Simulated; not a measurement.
# V2Te2, r2SCAN +U: a self-consistent calculation at fixed positions

Program: an electronic-structure code (development build), plane waves with its own PAW datasets. The cell is a known structure type with other elements put in, at an estimated volume. It was generated, and needn't be a real material.

## Input

Lengths are in Å, energies in eV and positions fractional. Keys for the starting density, mixing and convergence are left out.

```yaml
crystal:
  lattice:
    - [3.22601452, 3.22601452, 0.0]
    - [-3.22601452, 3.22601452, 0.0]
    - [0.0, 0.0, 6.45202903]
  atoms:
    - { symbol: V, position: [0.0, 0.0, 0.0], spin: 3.0 }
    - { symbol: V, position: [0.5, 0.5, 0.5], spin: 3.0 }
    - { symbol: Te, position: [0.5, 0.0, 0.25] }
    - { symbol: Te, position: [0.0, 0.5, 0.75] }
kpoints:
  mp_grid: { grid: [4, 4, 3], shift: [0.0, 0.0, 0.0] }
magnetization:
  spin_polarized: true
scf:
  occupations: { method: fermi_dirac }
hamiltonian:
  pseudopotentials: { kind: paw }
  xc: r2scan
  hubbard:
    projectors: all-electron-ortho-atomic
    sites: [{ species: V, l: d, u_eff: 4.36 }]
basis:
  ecutwfc: 500
```

## Result

- Free energy: -19821.8224 eV per cell, -4955.4556 eV per atom (its zero depends on the PAW datasets)
- Energy extrapolated to zero smearing: -19821.8223 eV per cell
- Valence electrons: 58
- k-points at the start of the run: 26 (the crystal's symmetry wasn't imposed)
- Spin: collinear
- Total spin moment of the cell: about 6.0 μB

Electrons near each atom are the smooth valence density's integral over a sphere (radii in Å: V 1.40, Te 1.40). The spheres may overlap, only waves up to 11 Å⁻¹ are summed, and the values aren't ionic charges. The spin moments are the program's own, from other spheres that don't overlap.

| Atom | Electrons | Spin moment, μB |
|---|---|---|
| V 1 | 11.67 | 2.70 |
| V 2 | 11.67 | 2.70 |
| Te 3 | 14.32 | -0.06 |
| Te 4 | 14.32 | -0.06 |

Long-wave Fourier components of the smooth valence density, as the integral over the cell of the density times exp(-iG·r), in electrons:

| h k l | d, Å | Re | Im |
|---|---|---|---|
| 1 0 0 | 4.562 | 0.00 | -0.11 |
| 0 1 1 | 3.725 | 18.8 | -22.3 |
| 0 1 -1 | 3.725 | 18.8 | 22.3 |
| 1 0 1 | 3.725 | 18.8 | 22.4 |
| 1 0 -1 | 3.725 | 18.8 | -22.4 |
| 1 1 0 | 3.226 | -2.64 | 0.00 |
| 1 -1 0 | 3.226 | -2.64 | 0.00 |
| 0 0 2 | 3.226 | -2.63 | 0.08 |
| 1 1 1 | 2.885 | 0.06 | -0.06 |
| 1 1 -1 | 2.885 | -0.06 | -0.06 |
| 1 -1 1 | 2.885 | 0.06 | -0.06 |
| 1 -1 -1 | 2.885 | -0.06 | -0.06 |
| 1 0 2 | 2.634 | 0.04 | -0.06 |
| 1 0 -2 | 2.634 | -0.04 | -0.06 |

This state isn't known to be the ground state.
